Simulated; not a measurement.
# Pd3YbB, PBE: a self-consistent calculation at fixed positions

Program: an electronic-structure code (development build), plane waves with its own PAW datasets. The cell is disordered. It was generated, and needn't be a real material.

## Input

Lengths are in Å, energies in eV and positions fractional. Keys for the starting density, mixing and convergence are left out.

```yaml
crystal:
  lattice:
    - [4.410417, 0.324365, -0.634855]
    - [-0.267789, 4.080383, 0.62462]
    - [0.064482, -0.886014, 3.913852]
  atoms:
    - { symbol: Pd, position: [0.00148, 0.673504, 0.962859] }
    - { symbol: Pd, position: [0.157402, 0.219242, 0.28493] }
    - { symbol: Pd, position: [0.497222, 0.692857, 0.318958] }
    - { symbol: Yb, position: [0.604942, 0.166, 0.908894] }
    - { symbol: B, position: [0.083619, 0.109226, 0.756813] }
kpoints:
  mp_grid: { grid: [4, 5, 5], shift: [0.0, 0.0, 0.5] }
magnetization:
  spin_polarized: false
scf:
  occupations: { method: fermi_dirac }
  lower_state_search: "off"
hamiltonian:
  pseudopotentials: { kind: paw }
  xc: pbe
basis:
  ecutwfc: 420
```

## Result

- Free energy: -34867.9988 eV per cell, -6973.5998 eV per atom (its zero depends on the PAW datasets)
- Energy extrapolated to zero smearing: -34867.9230 eV per cell
- Valence electrons: 81
- k-points at the start of the run: 51
- Spin: not polarised

Electrons near each atom are the smooth valence density's integral over a sphere (radii in Å: Pd 1.40, Yb 1.40, B 1.15). The spheres may overlap, only waves up to 11 Å⁻¹ are summed, and the values aren't ionic charges.

| Atom | Electrons |
|---|---|
| Pd 1 | 17.73 |
| Pd 2 | 17.96 |
| Pd 3 | 17.52 |
| Yb 4 | 22.53 |
| B 5 | 3.08 |

Long-wave Fourier components of the smooth valence density, as its integral over the cell times exp(-iG·r), in electrons:

| h k l | d, Å | Re | Im |
|---|---|---|---|
| 1 0 0 | 4.423 | -5.77 | -1.53 |
| 0 1 0 | 4.125 | 2.41 | -5.87 |
| 0 0 1 | 3.964 | 20.6 | -10.8 |
| 1 0 -1 | 3.182 | 19.2 | 9.54 |
| 1 -1 0 | 3.053 | -4.67 | -0.84 |
| 1 1 0 | 2.981 | -6.61 | 6.39 |
| 0 1 -1 | 2.970 | -1.91 | -9.84 |
| 1 0 1 | 2.766 | -10.1 | 10.9 |
| 0 1 1 | 2.758 | 7.64 | 1.45 |
| 1 1 -1 | 2.572 | 21.8 | 22.6 |
| 1 -1 -1 | 2.469 | -35.5 | 1.64 |
| 1 -1 1 | 2.371 | -2.24 | -35.0 |
| 1 1 1 | 2.229 | -23.7 | 26.4 |
| 2 0 0 | 2.212 | 17.3 | -20.8 |

This state isn't known to be the ground state.
